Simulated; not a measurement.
# CoMnSiTi, LDA: a self-consistent calculation at fixed positions

Program: an electronic-structure code (development build), plane waves with its own PAW datasets. The cell is a known structure type with other elements put in, at an estimated volume. It was generated, and needn't be a real material.

## Input

Lengths are in Å, energies in eV and positions fractional. Keys for the starting density, mixing and convergence are left out.

```yaml
crystal:
  lattice:
    - [3.84928053, 0.0, 0.0]
    - [0.0, 3.84928053, 0.0]
    - [0.0, 0.0, 3.84928053]
  atoms:
    - { symbol: Co, position: [0.0, 0.0, 0.0], spin: 1.68, spin_axis: [0.26156, -0.73359, 0.62724] }
    - { symbol: Mn, position: [0.0, 0.5, 0.5], spin: 2.52, spin_axis: [0.05678, -0.04782, 0.99724] }
    - { symbol: Si, position: [0.5, 0.0, 0.5] }
    - { symbol: Ti, position: [0.5, 0.5, 0.0] }
kpoints:
  mp_grid: { grid: [5, 5, 5], shift: [0.5, 0.5, 0.5] }
magnetization:
  noncollinear: true
  spin_orbit: false
scf:
  occupations: { method: gaussian, width: 0.2637 }
hamiltonian:
  pseudopotentials: { kind: paw }
  xc: lda
basis:
  ecutwfc: 420
```

## Result

The moments were held by a constraint that the input above leaves out: spin_locking {"lock_directions": true}.

- Free energy: -11963.8111 eV per cell, -2990.9528 eV per atom (its zero depends on the PAW datasets)
- Energy extrapolated to zero smearing: -11963.7390 eV per cell
- Valence electrons: 48
- k-points at the start of the run: 27
- Spin: spinor wavefunctions
- Total spin moment of the cell: about (0.2, -0.3, 2.1) μB

Electrons near each atom are the smooth valence density's integral over a sphere (radii in Å: Co 1.39, Mn 1.40, Si 1.40, Ti 1.40). The spheres may overlap, only waves up to 11 Å⁻¹ are summed, and the values aren't ionic charges. The spin moments are the program's own, under a smooth weight round each atom that overlaps its neighbours', so an atom can show some of a neighbour's spin and they needn't add up to the total.

| Atom | Electrons | Spin moment (x, y, z), μB |
|---|---|---|
| Co 1 | 16.70 | 0.07, -0.18, 0.18 |
| Mn 2 | 14.51 | 0.13, -0.11, 2.22 |
| Si 3 | 3.41 | 0.00, 0.00, -0.03 |
| Ti 4 | 11.01 | -0.02, 0.02, -0.31 |

Long-wave Fourier components of the smooth valence density, as its integral over the cell times exp(-iG·r), in electrons:

| h k l | d, Å | Re | Im |
|---|---|---|---|
| 0 0 1 | 3.849 | 9.05 | 0.00 |
| 0 1 0 | 3.849 | -4.65 | 0.00 |
| 1 0 0 | 3.849 | 15.4 | 0.00 |
| 0 1 1 | 2.722 | 14.2 | 0.00 |
| 0 1 -1 | 2.722 | 14.2 | 0.00 |
| 1 0 1 | 2.722 | -3.68 | 0.00 |
| 1 0 -1 | 2.722 | -3.68 | 0.00 |
| 1 1 0 | 2.722 | 8.10 | 0.00 |
| 1 -1 0 | 2.722 | 8.10 | 0.00 |
| 1 1 1 | 2.222 | 24.3 | 0.00 |
| 1 1 -1 | 2.222 | 24.3 | 0.00 |
| 1 -1 1 | 2.222 | 24.3 | 0.00 |
| 1 -1 -1 | 2.222 | 24.3 | 0.00 |
| 0 0 2 | 1.925 | 20.8 | 0.00 |
